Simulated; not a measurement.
# Li2Te3V, r2SCAN: a self-consistent calculation at fixed positions

Program: an electronic-structure code (development build), plane waves with its own PAW datasets. The cell is a crystal's, with a point defect. It was generated, and needn't be a real material.

## Input

Lengths are in Å, energies in eV and positions fractional. Keys for the starting density, mixing and convergence are left out.

```yaml
crystal:
  lattice:
    - [4.157508, 0.012071, -0.008319]
    - [2.055019, -7.792685, -0.217491]
    - [0.008035, -0.104783, -3.910903]
  atoms:
    - { symbol: Li, position: [0.136847, 0.830484, 0.708953] }
    - { symbol: Li, position: [0.826009, 0.228255, 0.214564] }
    - { symbol: Te, position: [0.780448, 0.487603, 0.694862] }
    - { symbol: Te, position: [0.27218, 0.468292, 0.195388] }
    - { symbol: V, position: [0.442632, 0.082348, 0.740313] }
    - { symbol: Te, position: [0.542868, 0.889674, 0.285916] }
kpoints:
  mp_grid: { grid: [5, 3, 5], shift: [0.5, 0.0, 0.0] }
magnetization:
  spin_polarized: false
scf:
  occupations: { method: fermi_dirac, width: 0.0129 }
  lower_state_search: "off"
hamiltonian:
  pseudopotentials: { kind: paw }
  xc: r2scan
basis:
  ecutwfc: 500
```

## Result

- Free energy: -24309.9842 eV per cell, -4051.6640 eV per atom (its zero depends on the PAW datasets)
- Energy extrapolated to zero smearing: -24309.9831 eV per cell
- Valence electrons: 67
- k-points at the start of the run: 38
- Spin: not polarised

Electrons near each atom are the smooth valence density's integral over a sphere (radii in Å: Li 1.40, Te 1.40, V 1.40). The spheres may overlap, only waves up to 11 Å⁻¹ are summed, and the values aren't ionic charges.

| Atom | Electrons |
|---|---|
| Li 1 | 2.78 |
| Li 2 | 2.77 |
| Te 3 | 14.26 |
| Te 4 | 14.28 |
| V 5 | 12.09 |
| Te 6 | 14.39 |

Long-wave Fourier components of the smooth valence density, as its integral over the cell times exp(-iG·r), in electrons:

| h k l | d, Å | Re | Im |
|---|---|---|---|
| 0 1 0 | 7.790 | -5.41 | -0.94 |
| 1 0 0 | 4.023 | -17.5 | -0.14 |
| 1 1 0 | 4.011 | -18.2 | -3.55 |
| 0 0 1 | 3.906 | -3.27 | -1.41 |
| 0 2 0 | 3.895 | 25.8 | 10.3 |
| 0 1 1 | 3.570 | 3.93 | -1.98 |
| 0 1 -1 | 3.419 | -8.60 | -3.16 |
| 1 -1 0 | 3.255 | -13.0 | 0.64 |
| 1 2 0 | 3.236 | -8.14 | -3.44 |
| 0 2 1 | 2.836 | 14.4 | 2.58 |
| 1 1 1 | 2.824 | 13.5 | 6.28 |
| 1 0 -1 | 2.817 | 9.95 | -9.65 |
| 1 0 1 | 2.789 | -7.32 | -1.54 |
| 1 1 -1 | 2.773 | -8.57 | 6.74 |

This state isn't known to be the ground state.
